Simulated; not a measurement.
# Cu4GaFe, r2SCAN: a self-consistent calculation at fixed positions

Program: an electronic-structure code (development build), plane waves with its own PAW datasets. The cell is a known structure type with other elements put in, then strained and with its atoms displaced. It was generated, and needn't be a real material.

## Input

Lengths are in Å, energies in eV and positions fractional. Keys for the starting density, mixing and convergence are left out.

```yaml
crystal:
  lattice:
    - [-0.128253, 3.411317, 3.376456]
    - [3.307897, -0.066171, 3.314374]
    - [3.261527, 3.302865, -0.019801]
  atoms:
    - { symbol: Cu, position: [0.628089, 0.599118, 0.607357] }
    - { symbol: Cu, position: [0.150967, 0.623325, 0.613749] }
    - { symbol: Cu, position: [0.634937, 0.602722, 0.129247] }
    - { symbol: Cu, position: [0.635708, 0.138389, 0.600586] }
    - { symbol: Ga, position: [0.025311, 0.98171, 0.02062] }
    - { symbol: Fe, position: [0.216005, 0.302313, 0.213332] }
kpoints:
  mp_grid: { grid: [5, 5, 5], shift: [0.5, 0.5, 0.5] }
magnetization:
  spin_polarized: false
scf:
  occupations: { method: fermi_dirac }
  lower_state_search: "off"
hamiltonian:
  pseudopotentials: { kind: paw }
  xc: r2scan
basis:
  ecutwfc: 500
```

## Result

- Free energy: -34798.0526 eV per cell, -5799.6754 eV per atom (its zero depends on the PAW datasets)
- Energy extrapolated to zero smearing: -34797.9509 eV per cell
- Valence electrons: 105
- k-points at the start of the run: 63
- Spin: not polarised

Electrons near each atom are the smooth valence density's integral over a sphere (radii in Å: Cu 1.40, Ga 1.40, Fe 1.40). The spheres may overlap, only waves up to 11 Å⁻¹ are summed, and the values aren't ionic charges.

| Atom | Electrons |
|---|---|
| Cu 1 | 19.14 |
| Cu 2 | 18.95 |
| Cu 3 | 19.06 |
| Cu 4 | 19.03 |
| Ga 5 | 11.94 |
| Fe 6 | 15.47 |

Long-wave Fourier components of the smooth valence density, as its integral over the cell times exp(-iG·r), in electrons:

| h k l | d, Å | Re | Im |
|---|---|---|---|
| 1 0 0 | 4.000 | -10.2 | 8.42 |
| 0 1 0 | 3.902 | -21.1 | 6.92 |
| 0 0 1 | 3.833 | -13.4 | 4.43 |
| 1 1 1 | 3.801 | -17.6 | -8.71 |
| 1 0 1 | 3.387 | 3.76 | -8.08 |
| 1 1 0 | 3.354 | 5.55 | 0.83 |
| 0 1 1 | 3.345 | 0.10 | 1.55 |
| 1 -1 0 | 2.444 | 15.9 | 0.04 |
| 1 0 -1 | 2.397 | 17.7 | -1.46 |
| 2 1 1 | 2.397 | 17.5 | -0.27 |
| 0 1 -1 | 2.369 | 16.4 | -2.50 |
| 1 2 1 | 2.341 | 18.0 | -5.11 |
| 1 1 2 | 2.321 | 17.1 | -2.06 |
| 2 0 1 | 2.079 | 17.5 | 20.0 |

This state isn't known to be the ground state.
